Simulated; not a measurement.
# Se4Ta2, r2SCAN: a self-consistent calculation at fixed positions

Program: an electronic-structure code (development build), plane waves with its own PAW datasets. The cell is a known structure type with other elements put in, at an estimated volume. It was generated, and needn't be a real material.

## Input

Lengths are in Å, energies in eV and positions fractional. Keys for the starting density, mixing and convergence are left out.

```yaml
crystal:
  lattice:
    - [1.769402, 3.064693, 0.0]
    - [-1.769402, 3.064693, 0.0]
    - [0.0, 0.0, 19.285205]
  atoms:
    - { symbol: Se, position: [0.0, 0.0, 0.1648] }
    - { symbol: Se, position: [0.0, 0.0, 0.3352] }
    - { symbol: Se, position: [0.0, 0.0, 0.6648] }
    - { symbol: Se, position: [0.0, 0.0, 0.8352] }
    - { symbol: Ta, position: [0.6667, 0.6666, 0.25] }
    - { symbol: Ta, position: [0.3333, 0.3334, 0.75] }
kpoints:
  mp_grid: { grid: [6, 6, 1], shift: [0.0, 0.0, 0.0] }
magnetization:
  spin_polarized: false
scf:
  occupations: { method: gaussian, width: 0.0749 }
  lower_state_search: "off"
hamiltonian:
  pseudopotentials: { kind: paw }
  xc: r2scan
basis:
  ecutwfc: 500
```

## Result

- Free energy: -41806.5178 eV per cell, -6967.7530 eV per atom (its zero depends on the PAW datasets)
- Energy extrapolated to zero smearing: -41806.5000 eV per cell
- Valence electrons: 90
- k-points at the start of the run: 13
- Spin: not polarised

Electrons near each atom are the smooth valence density's integral over a sphere (radii in Å: Se 1.40, Ta 1.40). The spheres may overlap, only waves up to 11 Å⁻¹ are summed, and the values aren't ionic charges.

| Atom | Electrons |
|---|---|
| Se 1 | 15.16 |
| Se 2 | 15.16 |
| Se 3 | 15.16 |
| Se 4 | 15.16 |
| Ta 5 | 11.11 |
| Ta 6 | 11.11 |

Long-wave Fourier components of the smooth valence density, as its integral over the cell times exp(-iG·r), in electrons:

| h k l | d, Å | Re | Im |
|---|---|---|---|
| 0 0 2 | 9.643 | -53.3 | 0.00 |
| 0 0 4 | 4.821 | -10.0 | 0.00 |
| 0 0 6 | 3.214 | 31.3 | 0.00 |
| 0 1 0 | 3.065 | 37.6 | 0.00 |
| 1 1 0 | 3.065 | 37.6 | 0.00 |
| 1 0 0 | 3.065 | 37.6 | 0.00 |
| 0 1 1 | 3.027 | 11.4 | 0.00 |
| 0 1 -1 | 3.027 | -11.4 | 0.00 |
| 1 1 1 | 3.027 | -11.4 | 0.00 |
| 1 1 -1 | 3.027 | 11.4 | 0.00 |
| 1 0 1 | 3.027 | 11.4 | 0.00 |
| 1 0 -1 | 3.027 | -11.4 | 0.00 |
| 0 1 2 | 2.921 | -14.3 | 0.00 |
| 0 1 -2 | 2.921 | -14.3 | 0.00 |

This state isn't known to be the ground state.
